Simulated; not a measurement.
# Ca4Ge4Si4, RPBE: a self-consistent calculation at fixed positions

Program: an electronic-structure code (development build), plane waves with its own PAW datasets. The cell is a known structure type with other elements put in, then strained and with its atoms displaced. It was generated, and needn't be a real material.

## Input

Lengths are in Å, energies in eV and positions fractional. Keys for the starting density, mixing and convergence are left out.

```yaml
crystal:
  lattice:
    - [4.224646, 0.006574, 0.032258]
    - [-2.10663, 3.6528, -0.013374]
    - [0.1322, 0.013038, 17.380989]
  atoms:
    - { symbol: Ca, position: [0.998749, 0.989924, 0.244759] }
    - { symbol: Ca, position: [0.978282, 0.995625, 0.748067] }
    - { symbol: Ge, position: [0.36828, 0.690828, 0.147758] }
    - { symbol: Ge, position: [0.649246, 0.319749, 0.646064] }
    - { symbol: Ge, position: [0.337828, 0.657517, 0.349864] }
    - { symbol: Ge, position: [0.677668, 0.338086, 0.854608] }
    - { symbol: Si, position: [0.323026, 0.654755, 0.611167] }
    - { symbol: Si, position: [0.664804, 0.328412, 0.11941] }
    - { symbol: Si, position: [0.301904, 0.64651, 0.888662] }
    - { symbol: Si, position: [0.678129, 0.336481, 0.384327] }
    - { symbol: Ca, position: [0.012241, 0.022149, 0.002684] }
    - { symbol: Ca, position: [0.011313, 0.019815, 0.495298] }
kpoints:
  mp_grid: { grid: [5, 5, 1], shift: [0.5, 0.5, 0.5] }
magnetization:
  spin_polarized: false
scf:
  occupations: { method: fermi_dirac }
  lower_state_search: "off"
hamiltonian:
  pseudopotentials: { kind: paw }
  xc: rpbe
basis:
  ecutwfc: 420
```

## Result

- Free energy: -27046.0328 eV per cell, -2253.8361 eV per atom (its zero depends on the PAW datasets)
- Energy extrapolated to zero smearing: -27045.9221 eV per cell
- Valence electrons: 112
- k-points at the start of the run: 13
- Spin: not polarised

Electrons near each atom are the smooth valence density's integral over a sphere (radii in Å: Ca 1.40, Ge 1.40, Si 1.40). The spheres may overlap, only waves up to 11 Å⁻¹ are summed, and the values aren't ionic charges.

| Atom | Electrons |
|---|---|
| Ca 1 | 8.52 |
| Ca 2 | 8.48 |
| Ge 3 | 13.09 |
| Ge 4 | 13.03 |
| Ge 5 | 13.03 |
| Ge 6 | 13.04 |
| Si 7 | 3.28 |
| Si 8 | 3.32 |
| Si 9 | 3.30 |
| Si 10 | 3.29 |
| Ca 11 | 8.40 |
| Ca 12 | 8.40 |

Long-wave Fourier components of the smooth valence density, as its integral over the cell times exp(-iG·r), in electrons:

| h k l | d, Å | Re | Im |
|---|---|---|---|
| 0 0 1 | 17.380 | 0.36 | -1.02 |
| 0 0 2 | 8.690 | -12.9 | -0.71 |
| 0 0 3 | 5.793 | -0.45 | 0.62 |
| 0 0 4 | 4.345 | -18.3 | 1.49 |
| 1 0 0 | 3.663 | -1.06 | 1.09 |
| 0 1 0 | 3.656 | 2.08 | -1.22 |
| 1 -1 0 | 3.653 | 1.94 | 1.97 |
| 1 0 1 | 3.594 | -24.7 | 2.55 |
| 1 -1 1 | 3.584 | 24.8 | -1.21 |
| 0 1 1 | 3.579 | 27.1 | 0.27 |
| 0 1 -1 | 3.577 | -25.9 | 1.55 |
| 1 0 -1 | 3.574 | 25.0 | -0.40 |
| 1 -1 -1 | 3.566 | -25.7 | 1.64 |
| 0 0 5 | 3.476 | -0.22 | -0.70 |

This state isn't known to be the ground state.
